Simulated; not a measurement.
# Se2Ni2As6, CAM-B3LYP: a self-consistent calculation at fixed positions

Program: an electronic-structure code (development build), plane waves with its own PAW datasets. The cell is a known structure type with other elements put in, at an estimated volume. It was generated, and needn't be a real material.

## Input

Lengths are in Å, energies in eV and positions fractional. Keys for the starting density, mixing and convergence are left out.

```yaml
crystal:
  lattice:
    - [4.549333, 0.0, 0.0]
    - [0.0, 7.507734, 0.0]
    - [-0.797818, 0.0, 7.098125]
  atoms:
    - { symbol: Se, position: [0.56076, 0.25, 0.32661] }
    - { symbol: Se, position: [0.43924, 0.75, 0.67339] }
    - { symbol: Ni, position: [0.0, 0.0, 0.0] }
    - { symbol: Ni, position: [0.0, 0.5, 0.0] }
    - { symbol: As, position: [0.2979, 0.0407, 0.2873] }
    - { symbol: As, position: [0.7021, 0.5407, 0.7127] }
    - { symbol: As, position: [0.7021, 0.9593, 0.7127] }
    - { symbol: As, position: [0.2979, 0.4593, 0.2873] }
    - { symbol: As, position: [0.7088, 0.25, 0.0602] }
    - { symbol: As, position: [0.2912, 0.75, 0.9398] }
kpoints:
  mp_grid: { grid: [2, 1, 2], shift: [0, 0, 0] }
magnetization:
  spin_polarized: false
scf:
  occupations: { method: fermi_dirac }
hamiltonian:
  pseudopotentials: { kind: paw }
  xc: cam_b3lyp
basis:
  ecutwfc: 420
```

## Result

The hybrid ran on the mesh above. Its free energy and density were then corrected to a 4×3×3 mesh, by adding the change that a BLYP run showed between the two meshes.

- Free energy: -51852.1372 eV per cell, -5185.2137 eV per atom (its zero depends on the PAW datasets)
- Valence electrons: 158
- k-points at the start of the run: 4
- Spin: not polarised

Electrons near each atom are the smooth valence density's integral over a sphere (radii in Å: Se 1.40, Ni 1.38, As 1.40). The spheres may overlap, only waves up to 11 Å⁻¹ are summed, and the values aren't ionic charges.

| Atom | Electrons |
|---|---|
| Se 1 | 16.41 |
| Se 2 | 16.41 |
| Ni 3 | 17.85 |
| Ni 4 | 17.85 |
| As 5 | 14.52 |
| As 6 | 14.52 |
| As 7 | 14.52 |
| As 8 | 14.52 |
| As 9 | 14.39 |
| As 10 | 14.39 |

Long-wave Fourier components of the smooth valence density, as its integral over the cell times exp(-iG·r), in electrons:

| h k l | d, Å | Re | Im |
|---|---|---|---|
| 0 0 1 | 7.098 | 33.2 | 0.00 |
| 0 1 1 | 5.158 | -46.4 | 0.00 |
| 0 1 -1 | 5.158 | 46.4 | 0.00 |
| 1 0 0 | 4.521 | -13.5 | 0.00 |
| 1 0 -1 | 4.022 | 66.0 | 0.00 |
| 1 1 0 | 3.873 | 20.3 | 0.00 |
| 1 -1 0 | 3.873 | -20.3 | 0.00 |
| 0 2 0 | 3.754 | 22.7 | 0.00 |
| 1 0 1 | 3.634 | 11.9 | 0.00 |
| 0 0 2 | 3.549 | -7.09 | 0.00 |
| 1 1 -1 | 3.545 | -6.76 | 0.00 |
| 1 -1 -1 | 3.545 | 6.76 | 0.00 |
| 0 2 1 | 3.318 | 10.7 | 0.00 |
| 0 2 -1 | 3.318 | 10.7 | 0.00 |

This state isn't known to be the ground state.
